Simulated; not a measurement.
# La2N2Ge6, a composed functional: a self-consistent calculation at fixed positions

Program: an electronic-structure code (development build), plane waves with its own PAW datasets. The cell is a known structure type with other elements put in, at an estimated volume. It was generated, and needn't be a real material.

## Input

Lengths are in Å, energies in eV and positions fractional. Keys for the starting density, mixing and convergence are left out.

```yaml
crystal:
  lattice:
    - [6.012712, 0.0, 0.0]
    - [-3.006356, 5.207165, 0.0]
    - [0.0, 0.0, 5.594462]
  atoms:
    - { symbol: La, position: [0.3333, 0.6667, 0.75] }
    - { symbol: La, position: [0.6666, 0.3333, 0.25] }
    - { symbol: "N", position: [0.0, 0.0, 0.0] }
    - { symbol: "N", position: [0.0, 0.0, 0.5] }
    - { symbol: Ge, position: [0.19308, 0.3862, 0.25] }
    - { symbol: Ge, position: [0.80688, 0.19308, 0.75] }
    - { symbol: Ge, position: [0.6138, 0.80688, 0.25] }
    - { symbol: Ge, position: [0.80692, 0.6138, 0.75] }
    - { symbol: Ge, position: [0.19312, 0.80692, 0.25] }
    - { symbol: Ge, position: [0.3862, 0.19312, 0.75] }
kpoints:
  mp_grid: { grid: [2, 2, 2], shift: [0, 0, 0] }
magnetization:
  spin_polarized: false
scf:
  occupations: { method: methfessel_paxton, width: 0.1501 }
hamiltonian:
  pseudopotentials: { kind: paw }
  xc:
    exchange: pbe
    correlation: pbe
    exx: { coeff: 0.239, omega: 0.159 }
basis:
  ecutwfc: 420
```

## Result

The hybrid ran on the mesh above. Its free energy and density were then corrected to a 4×4×3 mesh, by adding the change that a PBE run showed between the two meshes.

- Free energy: -39044.4609 eV per cell, -3904.4461 eV per atom (its zero depends on the PAW datasets)
- Valence electrons: 116
- k-points at the start of the run: 8
- Spin: not polarised

Electrons near each atom are the smooth valence density's integral over a sphere (radii in Å: La 1.40, N 1.02, Ge 1.40). The spheres may overlap, only waves up to 11 Å⁻¹ are summed, and the values aren't ionic charges.

| Atom | Electrons |
|---|---|
| La 1 | 8.40 |
| La 2 | 8.40 |
| N 3 | 4.44 |
| N 4 | 4.44 |
| Ge 5 | 13.01 |
| Ge 6 | 13.01 |
| Ge 7 | 13.01 |
| Ge 8 | 13.01 |
| Ge 9 | 13.01 |
| Ge 10 | 13.01 |

Long-wave Fourier components of the smooth valence density, as its integral over the cell times exp(-iG·r), in electrons:

| h k l | d, Å | Re | Im |
|---|---|---|---|
| 0 1 0 | 5.207 | -0.09 | 0.00 |
| 1 0 0 | 5.207 | -0.05 | 0.00 |
| 1 -1 0 | 5.207 | -0.05 | 0.00 |
| 0 1 1 | 3.812 | 16.8 | 0.00 |
| 0 1 -1 | 3.812 | -16.8 | 0.00 |
| 1 0 1 | 3.812 | -16.8 | 0.00 |
| 1 0 -1 | 3.812 | 16.8 | 0.00 |
| 1 -1 1 | 3.812 | 16.8 | 0.00 |
| 1 -1 -1 | 3.812 | -16.8 | 0.00 |
| 1 1 0 | 3.006 | 0.05 | 0.00 |
| 1 -2 0 | 3.006 | 0.05 | 0.00 |
| 2 -1 0 | 3.006 | 0.04 | 0.00 |
| 0 0 2 | 2.797 | -56.3 | 0.00 |
| 1 -2 1 | 2.648 | -0.03 | 0.00 |

This state isn't known to be the ground state.
